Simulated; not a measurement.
# Cd2TeCl6, r2SCAN: a self-consistent calculation at fixed positions

Program: an electronic-structure code (development build), plane waves with its own PAW datasets. The cell is a known structure type with other elements put in, at an estimated volume. It was generated, and needn't be a real material.

## Input

Lengths are in Å, energies in eV and positions fractional. Keys for the starting density, mixing and convergence are left out.

```yaml
crystal:
  lattice:
    - [0.0, 4.841045, 4.841045]
    - [4.841045, 0.0, 4.841045]
    - [4.841045, 4.841045, 0.0]
  atoms:
    - { symbol: Cd, position: [0.25, 0.25, 0.25] }
    - { symbol: Cd, position: [0.75, 0.75, 0.75] }
    - { symbol: Te, position: [0.0, 0.0, 0.0] }
    - { symbol: Cl, position: [0.76, 0.24, 0.24] }
    - { symbol: Cl, position: [0.24, 0.76, 0.24] }
    - { symbol: Cl, position: [0.24, 0.76, 0.76] }
    - { symbol: Cl, position: [0.76, 0.24, 0.76] }
    - { symbol: Cl, position: [0.24, 0.24, 0.76] }
    - { symbol: Cl, position: [0.76, 0.76, 0.24] }
kpoints:
  mp_grid: { grid: [3, 3, 3], shift: [0.0, 0.0, 0.0] }
magnetization:
  spin_polarized: false
scf:
  occupations: { method: fermi_dirac }
  lower_state_search: "off"
hamiltonian:
  pseudopotentials: { kind: paw }
  xc: r2scan
basis:
  ecutwfc: 500
```

## Result

- Free energy: -30035.2616 eV per cell, -3337.2513 eV per atom (its zero depends on the PAW datasets)
- Energy extrapolated to zero smearing: -30035.1758 eV per cell
- Valence electrons: 98
- k-points at the start of the run: 4
- Spin: not polarised

Electrons near each atom are the smooth valence density's integral over a sphere (radii in Å: Cd 1.40, Te 1.40, Cl 1.28). The spheres may overlap, only waves up to 11 Å⁻¹ are summed, and the values aren't ionic charges.

| Atom | Electrons |
|---|---|
| Cd 1 | 18.44 |
| Cd 2 | 18.44 |
| Te 3 | 14.48 |
| Cl 4 | 6.29 |
| Cl 5 | 6.29 |
| Cl 6 | 6.29 |
| Cl 7 | 6.29 |
| Cl 8 | 6.29 |
| Cl 9 | 6.29 |

Long-wave Fourier components of the smooth valence density, as its integral over the cell times exp(-iG·r), in electrons:

| h k l | d, Å | Re | Im |
|---|---|---|---|
| 0 0 1 | 5.590 | 15.3 | 0.00 |
| 0 1 0 | 5.590 | 15.3 | 0.00 |
| 1 0 0 | 5.590 | 15.3 | 0.00 |
| 1 1 1 | 5.590 | 15.3 | 0.00 |
| 0 1 1 | 4.841 | -10.3 | 0.00 |
| 1 0 1 | 4.841 | -10.3 | 0.00 |
| 1 1 0 | 4.841 | -10.3 | 0.00 |
| 1 2 1 | 3.423 | 31.1 | 0.00 |
| 2 1 1 | 3.423 | 31.1 | 0.00 |
| 0 1 -1 | 3.423 | 31.1 | 0.00 |
| 1 0 -1 | 3.423 | 31.1 | 0.00 |
| 1 1 2 | 3.423 | 31.1 | 0.00 |
| 1 -1 0 | 3.423 | 31.1 | 0.00 |
| 0 1 2 | 2.919 | 8.57 | 0.00 |

This state isn't known to be the ground state.
